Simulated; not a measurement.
# Sc2Au2Si2, PBE: a self-consistent calculation at fixed positions

Program: an electronic-structure code (development build), plane waves with its own PAW datasets. The cell matches entry 1510292 of the Crystallography Open Database, at 0.985 times its volume per atom.

## Input

Lengths are in Å, energies in eV and positions fractional. Keys for the starting density, mixing and convergence are left out.

```yaml
crystal:
  lattice:
    - [4.191101, 0.0, 0.0]
    - [-2.09555, 3.629601, 0.0]
    - [0.0, 0.0, 6.769245]
  atoms:
    - { symbol: Sc, position: [0.0, 0.0, 0.5] }
    - { symbol: Au, position: [0.6667, 0.3333, 0.2158] }
    - { symbol: Au, position: [0.6666, 0.3333, 0.7842] }
    - { symbol: Sc, position: [0.0, 0.0, 0.0] }
    - { symbol: Si, position: [0.3333, 0.6667, 0.297] }
    - { symbol: Si, position: [0.3334, 0.6667, 0.703] }
kpoints:
  mp_grid: { grid: [5, 5, 3], shift: [0.0, 0.0, 0.0] }
magnetization:
  spin_polarized: false
scf:
  occupations: { method: fermi_dirac }
  lower_state_search: "off"
hamiltonian:
  pseudopotentials: { kind: paw }
  xc: pbe
basis:
  ecutwfc: 420
```

## Result

- Free energy: -31846.3964 eV per cell, -5307.7327 eV per atom (its zero depends on the PAW datasets)
- Energy extrapolated to zero smearing: -31846.3717 eV per cell
- Valence electrons: 68
- k-points at the start of the run: 24
- Spin: not polarised

Electrons near each atom are the smooth valence density's integral over a sphere (radii in Å: Sc 1.40, Au 1.40, Si 1.40). The spheres may overlap, only waves up to 11 Å⁻¹ are summed, and the values aren't ionic charges.

| Atom | Electrons |
|---|---|
| Sc 1 | 9.66 |
| Au 2 | 18.17 |
| Au 3 | 18.17 |
| Sc 4 | 9.61 |
| Si 5 | 3.62 |
| Si 6 | 3.62 |

Long-wave Fourier components of the smooth valence density, as its integral over the cell times exp(-iG·r), in electrons:

| h k l | d, Å | Re | Im |
|---|---|---|---|
| 0 0 1 | 6.769 | 5.46 | 0.00 |
| 0 1 0 | 3.630 | -0.57 | -20.5 |
| 1 0 0 | 3.630 | -0.58 | 20.5 |
| 1 -1 0 | 3.630 | -0.58 | -20.5 |
| 0 0 2 | 3.385 | -11.9 | 0.00 |
| 0 1 1 | 3.199 | -2.26 | -5.23 |
| 0 1 -1 | 3.199 | -2.26 | -5.23 |
| 1 0 1 | 3.199 | -2.26 | 5.22 |
| 1 0 -1 | 3.199 | -2.26 | 5.24 |
| 1 -1 1 | 3.199 | -2.26 | -5.22 |
| 1 -1 -1 | 3.199 | -2.26 | -5.24 |
| 0 1 2 | 2.475 | 19.5 | 14.3 |
| 0 1 -2 | 2.475 | 19.5 | 14.3 |
| 1 0 2 | 2.475 | 19.5 | -14.3 |

This state isn't known to be the ground state.
